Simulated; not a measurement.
# PbCsBr3, r2SCAN: a self-consistent calculation at fixed positions

Program: an electronic-structure code (development build), plane waves with its own PAW datasets. The cell is strained, with displaced atoms. It was generated, and needn't be a real material.

## Input

Lengths are in Å, energies in eV and positions fractional. Keys for the starting density, mixing and convergence are left out.

```yaml
crystal:
  lattice:
    - [5.643863, -0.068005, 0.099161]
    - [-0.068005, 5.633244, 0.004117]
    - [0.099161, 0.004117, 5.764778]
  atoms:
    - { symbol: Pb, position: [0.467814, 0.472326, 0.523396] }
    - { symbol: Cs, position: [0.033197, 0.033385, 0.004804] }
    - { symbol: Br, position: [0.999948, 0.510361, 0.524659] }
    - { symbol: Br, position: [0.497511, 0.949201, 0.517659] }
    - { symbol: Br, position: [0.512649, 0.50033, 0.981792] }
kpoints:
  mp_grid: { grid: [3, 3, 3], shift: [0.0, 0.0, 0.0] }
magnetization:
  spin_polarized: false
scf:
  occupations: { method: fermi_dirac }
  lower_state_search: "off"
hamiltonian:
  pseudopotentials: { kind: paw }
  xc: r2scan
basis:
  ecutwfc: 500
```

## Result

- Free energy: -25992.2637 eV per cell, -5198.4527 eV per atom (its zero depends on the PAW datasets)
- Energy extrapolated to zero smearing: -25992.2637 eV per cell
- Valence electrons: 44
- k-points at the start of the run: 14
- Spin: not polarised

Electrons near each atom are the smooth valence density's integral over a sphere (radii in Å: Pb 1.40, Cs 1.40, Br 1.40). The spheres may overlap, only waves up to 11 Å⁻¹ are summed, and the values aren't ionic charges.

| Atom | Electrons |
|---|---|
| Pb 1 | 12.01 |
| Cs 2 | 6.67 |
| Br 3 | 6.16 |
| Br 4 | 6.16 |
| Br 5 | 6.15 |

Long-wave Fourier components of the smooth valence density, as its integral over the cell times exp(-iG·r), in electrons:

| h k l | d, Å | Re | Im |
|---|---|---|---|
| 0 0 1 | 5.762 | -10.4 | 3.58 |
| 1 0 0 | 5.640 | -10.4 | -3.19 |
| 0 1 0 | 5.632 | -10.8 | -1.15 |
| 1 0 1 | 4.103 | 9.78 | -0.48 |
| 1 -1 0 | 4.034 | 9.96 | 0.93 |
| 0 1 1 | 4.032 | 9.64 | -3.16 |
| 0 1 -1 | 4.024 | 9.62 | 1.23 |
| 1 0 -1 | 3.962 | 9.13 | 3.07 |
| 1 1 0 | 3.938 | 8.81 | 0.12 |
| 1 -1 1 | 3.342 | 5.52 | -0.70 |
| 1 1 1 | 3.291 | 5.24 | -3.27 |
| 1 -1 -1 | 3.269 | 5.36 | -1.81 |
| 1 1 -1 | 3.213 | 5.57 | -4.20 |
| 0 0 2 | 2.881 | 17.4 | -2.96 |

This state isn't known to be the ground state.
